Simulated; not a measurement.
# ScAs, PBE: a self-consistent calculation at fixed positions

Program: an electronic-structure code (development build), plane waves with its own PAW datasets. The cell matches entry 9008711 of the Crystallography Open Database, at 1.028 times its volume per atom.

## Input

Lengths are in Å, energies in eV and positions fractional. Keys for the starting density, mixing and convergence are left out.

```yaml
crystal:
  lattice:
    - [0.0, 2.769109, 2.769109]
    - [2.769109, 0.0, 2.769109]
    - [2.769109, 2.769109, 0.0]
  atoms:
    - { symbol: Sc, position: [0.0, 0.0, 0.0] }
    - { symbol: As, position: [0.5, 0.5, 0.5] }
kpoints:
  mp_grid: { grid: [6, 6, 6], shift: [0.0, 0.0, 0.0] }
magnetization:
  spin_polarized: false
scf:
  occupations: { method: cold, width: 0.031 }
  lower_state_search: "off"
hamiltonian:
  pseudopotentials: { kind: paw }
  xc: pbe
basis:
  ecutwfc: 420
```

## Result

- Free energy: -6994.6933 eV per cell, -3497.3467 eV per atom (its zero depends on the PAW datasets)
- Energy extrapolated to zero smearing: -6994.6934 eV per cell
- Valence electrons: 26
- k-points at the start of the run: 16
- Spin: not polarised

Electrons near each atom are the smooth valence density's integral over a sphere (radii in Å: Sc 1.40, As 1.40). The spheres may overlap, only waves up to 11 Å⁻¹ are summed, and the values aren't ionic charges.

| Atom | Electrons |
|---|---|
| Sc 1 | 9.49 |
| As 2 | 14.24 |

Long-wave Fourier components of the smooth valence density, as its integral over the cell times exp(-iG·r), in electrons:

| h k l | d, Å | Re | Im |
|---|---|---|---|
| 1 1 1 | 3.197 | -3.93 | 0.00 |
| 0 1 0 | 3.197 | -3.93 | 0.00 |
| 1 0 0 | 3.197 | -3.93 | 0.00 |
| 0 0 1 | 3.197 | -3.93 | 0.00 |
| 0 1 1 | 2.769 | 15.4 | 0.00 |
| 1 0 1 | 2.769 | 15.4 | 0.00 |
| 1 1 0 | 2.769 | 15.4 | 0.00 |
| 1 1 2 | 1.958 | 10.9 | 0.00 |
| 1 2 1 | 1.958 | 10.9 | 0.00 |
| 1 -1 0 | 1.958 | 10.9 | 0.00 |
| 2 1 1 | 1.958 | 10.9 | 0.00 |
| 0 1 -1 | 1.958 | 10.9 | 0.00 |
| 1 0 -1 | 1.958 | 10.9 | 0.00 |
| 1 2 0 | 1.670 | -2.73 | 0.00 |

This state isn't known to be the ground state.
